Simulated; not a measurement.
# Cl6Y2, a composed functional: a self-consistent calculation at fixed positions

Program: an electronic-structure code (development build), plane waves with its own PAW datasets. The cell is disordered. It was generated, and needn't be a real material.

## Input

Lengths are in Å, energies in eV and positions fractional. Keys for the starting density, mixing and convergence are left out.

```yaml
crystal:
  lattice:
    - [5.882441, 1.517827, -0.741401]
    - [-4.580173, 5.811646, -0.173249]
    - [0.511541, 0.309088, 6.211867]
  atoms:
    - { symbol: Cl, position: [0.872497, 0.261609, 0.113998] }
    - { symbol: Cl, position: [0.644853, 0.504347, 0.260659] }
    - { symbol: "Y", position: [0.866043, 0.804983, 0.733247] }
    - { symbol: "Y", position: [0.173945, 0.409956, 0.650076] }
    - { symbol: Cl, position: [0.471478, 0.017368, 0.854244] }
    - { symbol: Cl, position: [0.12928, 0.04601, 0.268932] }
    - { symbol: Cl, position: [0.130678, 0.67304, 0.162784] }
    - { symbol: Cl, position: [0.624618, 0.878229, 0.253436] }
kpoints:
  mp_grid: { grid: [3, 3, 3], shift: [0.5, 0.0, 0.0] }
magnetization:
  spin_polarized: false
scf:
  occupations: { method: fermi_dirac }
  lower_state_search: "off"
hamiltonian:
  pseudopotentials: { kind: paw }
  xc: { exchange: r2scan, correlation: pbe }
basis:
  ecutwfc: 500
```

## Result

- Free energy: -14221.6849 eV per cell, -1777.7106 eV per atom (its zero depends on the PAW datasets)
- Energy extrapolated to zero smearing: -14221.5117 eV per cell
- Valence electrons: 64
- k-points at the start of the run: 14
- Spin: not polarised

Electrons near each atom are the smooth valence density's integral over a sphere (radii in Å: Cl 1.28, Y 1.40). The spheres may overlap, only waves up to 11 Å⁻¹ are summed, and the values aren't ionic charges.

| Atom | Electrons |
|---|---|
| Cl 1 | 6.09 |
| Cl 2 | 6.10 |
| Y 3 | 8.41 |
| Y 4 | 8.43 |
| Cl 5 | 6.13 |
| Cl 6 | 6.11 |
| Cl 7 | 6.09 |
| Cl 8 | 6.08 |

Long-wave Fourier components of the smooth valence density, as its integral over the cell times exp(-iG·r), in electrons:

| h k l | d, Å | Re | Im |
|---|---|---|---|
| 0 1 0 | 6.784 | 2.68 | 4.87 |
| 0 0 1 | 6.230 | 4.21 | -7.23 |
| 1 0 0 | 5.610 | 7.40 | 2.18 |
| 1 -1 0 | 5.543 | 1.05 | 3.79 |
| 0 1 -1 | 4.710 | 5.04 | -0.74 |
| 0 1 1 | 4.476 | 4.02 | 0.22 |
| 1 0 -1 | 4.271 | -4.55 | 2.20 |
| 1 -1 -1 | 4.152 | -7.91 | -4.29 |
| 1 -1 1 | 4.130 | -12.1 | -0.32 |
| 1 0 1 | 4.074 | 2.56 | 4.27 |
| 1 1 0 | 3.665 | -8.13 | 1.46 |
| 1 -2 0 | 3.609 | -5.28 | -6.37 |
| 0 2 0 | 3.392 | 3.45 | 6.71 |
| 1 1 -1 | 3.243 | 15.1 | 10.5 |

This state isn't known to be the ground state.
